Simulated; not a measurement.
# H6Cs2Be2, PBE: a self-consistent calculation at fixed positions

Program: an electronic-structure code (development build), plane waves with its own PAW datasets. The cell is strained, with displaced atoms. It was generated, and needn't be a real material.

## Input

Lengths are in Å, energies in eV and positions fractional. Keys for the starting density, mixing and convergence are left out.

```yaml
crystal:
  lattice:
    - [5.036304, -0.005641, -0.007869]
    - [-0.006569, 5.824961, -0.018528]
    - [-2.403107, -0.020615, 7.331051]
  atoms:
    - { symbol: H, position: [0.876592, 0.260259, 0.638119] }
    - { symbol: H, position: [0.094104, 0.777983, 0.343422] }
    - { symbol: Cs, position: [0.190457, 0.751768, 0.766485] }
    - { symbol: Cs, position: [0.857529, 0.242142, 0.230882] }
    - { symbol: H, position: [0.699713, 0.464768, 0.834836] }
    - { symbol: H, position: [0.282542, 0.936711, 0.16568] }
    - { symbol: H, position: [0.321702, 0.539872, 0.198326] }
    - { symbol: H, position: [0.741181, 0.068103, 0.827406] }
    - { symbol: Be, position: [0.802857, 0.24661, 0.778629] }
    - { symbol: Be, position: [0.244708, 0.731314, 0.249392] }
kpoints:
  mp_grid: { grid: [4, 3, 3], shift: [0.0, 0.0, 0.5] }
magnetization:
  spin_polarized: false
scf:
  occupations: { method: fermi_dirac }
  lower_state_search: "off"
hamiltonian:
  pseudopotentials: { kind: paw }
  xc: pbe
basis:
  ecutwfc: 420
```

## Result

- Free energy: -11622.3919 eV per cell, -1162.2392 eV per atom (its zero depends on the PAW datasets)
- Energy extrapolated to zero smearing: -11622.3919 eV per cell
- Valence electrons: 28
- k-points at the start of the run: 19
- Spin: not polarised

Electrons near each atom are the smooth valence density's integral over a sphere (radii in Å: H 0.66, Cs 1.40, Be 1.31). The spheres may overlap, only waves up to 11 Å⁻¹ are summed, and the values aren't ionic charges.

| Atom | Electrons |
|---|---|
| H 1 | 0.76 |
| H 2 | 0.77 |
| Cs 3 | 6.68 |
| Cs 4 | 6.69 |
| H 5 | 0.67 |
| H 6 | 0.70 |
| H 7 | 0.75 |
| H 8 | 0.80 |
| Be 9 | 2.62 |
| Be 10 | 2.60 |

Long-wave Fourier components of the smooth valence density, as its integral over the cell times exp(-iG·r), in electrons:

| h k l | d, Å | Re | Im |
|---|---|---|---|
| 0 0 1 | 7.327 | 2.55 | -0.18 |
| 0 1 0 | 5.825 | 0.25 | -0.02 |
| 1 0 0 | 4.783 | 6.54 | -0.64 |
| 1 0 -1 | 4.742 | -3.47 | 1.20 |
| 0 1 -1 | 4.574 | 5.92 | -0.01 |
| 0 1 1 | 4.546 | -5.65 | -0.32 |
| 1 -1 0 | 3.704 | -10.6 | 1.36 |
| 1 1 0 | 3.689 | 12.0 | -1.21 |
| 1 1 -1 | 3.678 | 3.61 | -0.77 |
| 1 -1 -1 | 3.677 | -3.88 | 1.05 |
| 0 0 2 | 3.664 | -12.6 | 0.24 |
| 1 0 1 | 3.531 | 0.28 | -0.51 |
| 1 0 -2 | 3.482 | -3.41 | 0.96 |
| 0 1 -2 | 3.110 | 1.99 | -0.18 |

This state isn't known to be the ground state.
